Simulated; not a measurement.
# Sb3Ti2Ni, PBE: a self-consistent calculation at fixed positions

Program: an electronic-structure code (development build), plane waves with its own PAW datasets. The cell is a known structure type with other elements put in, at an estimated volume. It was generated, and needn't be a real material.

## Input

Lengths are in Å, energies in eV and positions fractional. Keys for the starting density, mixing and convergence are left out.

```yaml
crystal:
  lattice:
    - [3.961189, 0.0, 0.0]
    - [0.0, 3.961189, 0.0]
    - [0.0, 0.0, 8.726872]
  atoms:
    - { symbol: Sb, position: [0.0, 0.5, 0.3835] }
    - { symbol: Sb, position: [0.5, 0.0, 0.6165] }
    - { symbol: Ti, position: [0.0, 0.5, 0.7315] }
    - { symbol: Ti, position: [0.5, 0.0, 0.2685] }
    - { symbol: Sb, position: [0.5, 0.5, 0.0] }
    - { symbol: Ni, position: [0.0, 0.0, 0.0] }
kpoints:
  mp_grid: { grid: [5, 5, 2], shift: [0.0, 0.0, 0.5] }
magnetization:
  spin_polarized: false
scf:
  occupations: { method: methfessel_paxton, width: 0.1122 }
  lower_state_search: "off"
hamiltonian:
  pseudopotentials: { kind: paw }
  xc: pbe
basis:
  ecutwfc: 420
```

## Result

- Free energy: -30293.5466 eV per cell, -5048.9244 eV per atom (its zero depends on the PAW datasets)
- Energy extrapolated to zero smearing: -30293.5422 eV per cell
- Valence electrons: 87
- k-points at the start of the run: 6
- Spin: not polarised

Electrons near each atom are the smooth valence density's integral over a sphere (radii in Å: Sb 1.40, Ti 1.40, Ni 1.38). The spheres may overlap, only waves up to 11 Å⁻¹ are summed, and the values aren't ionic charges.

| Atom | Electrons |
|---|---|
| Sb 1 | 13.09 |
| Sb 2 | 13.09 |
| Ti 3 | 10.60 |
| Ti 4 | 10.60 |
| Sb 5 | 13.07 |
| Ni 6 | 17.30 |

Long-wave Fourier components of the smooth valence density, as its integral over the cell times exp(-iG·r), in electrons:

| h k l | d, Å | Re | Im |
|---|---|---|---|
| 0 0 1 | 8.727 | 7.96 | 0.00 |
| 0 0 2 | 4.363 | 11.5 | 0.00 |
| 0 1 0 | 3.961 | 4.39 | 0.00 |
| 1 0 0 | 3.961 | 4.39 | 0.00 |
| 0 1 1 | 3.607 | 4.54 | -2.74 |
| 0 1 -1 | 3.607 | 4.54 | 2.74 |
| 1 0 1 | 3.607 | 4.54 | 2.74 |
| 1 0 -1 | 3.607 | 4.54 | -2.74 |
| 0 1 2 | 2.933 | 4.78 | -14.0 |
| 0 1 -2 | 2.933 | 4.78 | 14.0 |
| 1 0 2 | 2.933 | 4.78 | 14.0 |
| 1 0 -2 | 2.933 | 4.78 | -14.0 |
| 0 0 3 | 2.909 | 37.0 | 0.00 |
| 1 1 0 | 2.801 | -8.82 | 0.00 |

This state isn't known to be the ground state.
